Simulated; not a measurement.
# K2Ge2Cd2S8, a composed functional: a self-consistent calculation at fixed positions

Program: an electronic-structure code (development build), plane waves with its own PAW datasets. The cell is a known structure type with other elements put in, then strained and with its atoms displaced. It was generated, and needn't be a real material.

## Input

Lengths are in Å, energies in eV and positions fractional. Keys for the starting density, mixing and convergence are left out.

```yaml
crystal:
  lattice:
    - [-10.238144, -0.169771, 0.009095]
    - [-0.086987, -5.072672, 3.277324]
    - [0.08129, 5.06063, 3.258269]
  atoms:
    - { symbol: K, position: [0.006569, 0.005734, 0.987838] }
    - { symbol: K, position: [0.511694, 0.988481, 0.006598] }
    - { symbol: Ge, position: [0.748381, 0.705627, 0.29095] }
    - { symbol: Ge, position: [0.247731, 0.280642, 0.713167] }
    - { symbol: Cd, position: [0.760714, 0.383006, 0.698824] }
    - { symbol: Cd, position: [0.237393, 0.764348, 0.411544] }
    - { symbol: S, position: [0.909961, 0.524902, 0.066583] }
    - { symbol: S, position: [0.090271, 0.058714, 0.536413] }
    - { symbol: S, position: [0.600566, 0.547164, 0.074759] }
    - { symbol: S, position: [0.417889, 0.093755, 0.52802] }
    - { symbol: S, position: [0.747704, 0.104471, 0.313253] }
    - { symbol: S, position: [0.246437, 0.287655, 0.079703] }
    - { symbol: S, position: [0.77258, 0.808719, 0.721815] }
    - { symbol: S, position: [0.256606, 0.707306, 0.803064] }
kpoints:
  mp_grid: { grid: [2, 3, 4], shift: [0.5, 0.5, 0.5] }
magnetization:
  spin_polarized: false
scf:
  occupations: { method: fermi_dirac }
  lower_state_search: "off"
hamiltonian:
  pseudopotentials: { kind: paw }
  xc: { exchange: r2scan, correlation: pbe }
basis:
  ecutwfc: 500
```

## Result

- Free energy: -35478.9371 eV per cell, -2534.2098 eV per atom (its zero depends on the PAW datasets)
- Energy extrapolated to zero smearing: -35478.7612 eV per cell
- Valence electrons: 134
- k-points at the start of the run: 12
- Spin: not polarised

Electrons near each atom are the smooth valence density's integral over a sphere (radii in Å: K 1.40, Ge 1.40, Cd 1.40, S 1.32). The spheres may overlap, only waves up to 11 Å⁻¹ are summed, and the values aren't ionic charges.

| Atom | Electrons |
|---|---|
| K 1 | 7.91 |
| K 2 | 7.89 |
| Ge 3 | 13.58 |
| Ge 4 | 13.56 |
| Cd 5 | 18.88 |
| Cd 6 | 18.86 |
| S 7 | 5.42 |
| S 8 | 5.67 |
| S 9 | 5.61 |
| S 10 | 5.41 |
| S 11 | 5.45 |
| S 12 | 5.33 |
| S 13 | 5.28 |
| S 14 | 5.28 |

Long-wave Fourier components of the smooth valence density, as its integral over the cell times exp(-iG·r), in electrons:

| h k l | d, Å | Re | Im |
|---|---|---|---|
| 1 0 0 | 10.234 | 3.52 | 0.77 |
| 0 1 0 | 5.501 | -0.11 | 4.91 |
| 0 0 1 | 5.482 | -9.22 | 7.98 |
| 2 0 0 | 5.117 | -53.9 | -1.69 |
| 0 1 -1 | 5.064 | -31.5 | 1.54 |
| 1 1 0 | 4.885 | 0.02 | -16.1 |
| 1 0 -1 | 4.866 | -4.10 | 7.82 |
| 1 -1 0 | 4.806 | -0.94 | -16.5 |
| 1 0 1 | 4.800 | 1.77 | 12.2 |
| 1 1 -1 | 4.600 | -20.2 | 0.35 |
| 1 -1 1 | 4.480 | 17.8 | 6.93 |
| 2 1 0 | 3.783 | 28.3 | -9.64 |
| 2 0 -1 | 3.772 | 36.1 | 8.42 |
| 2 -1 0 | 3.711 | 21.4 | 3.19 |

This state isn't known to be the ground state.
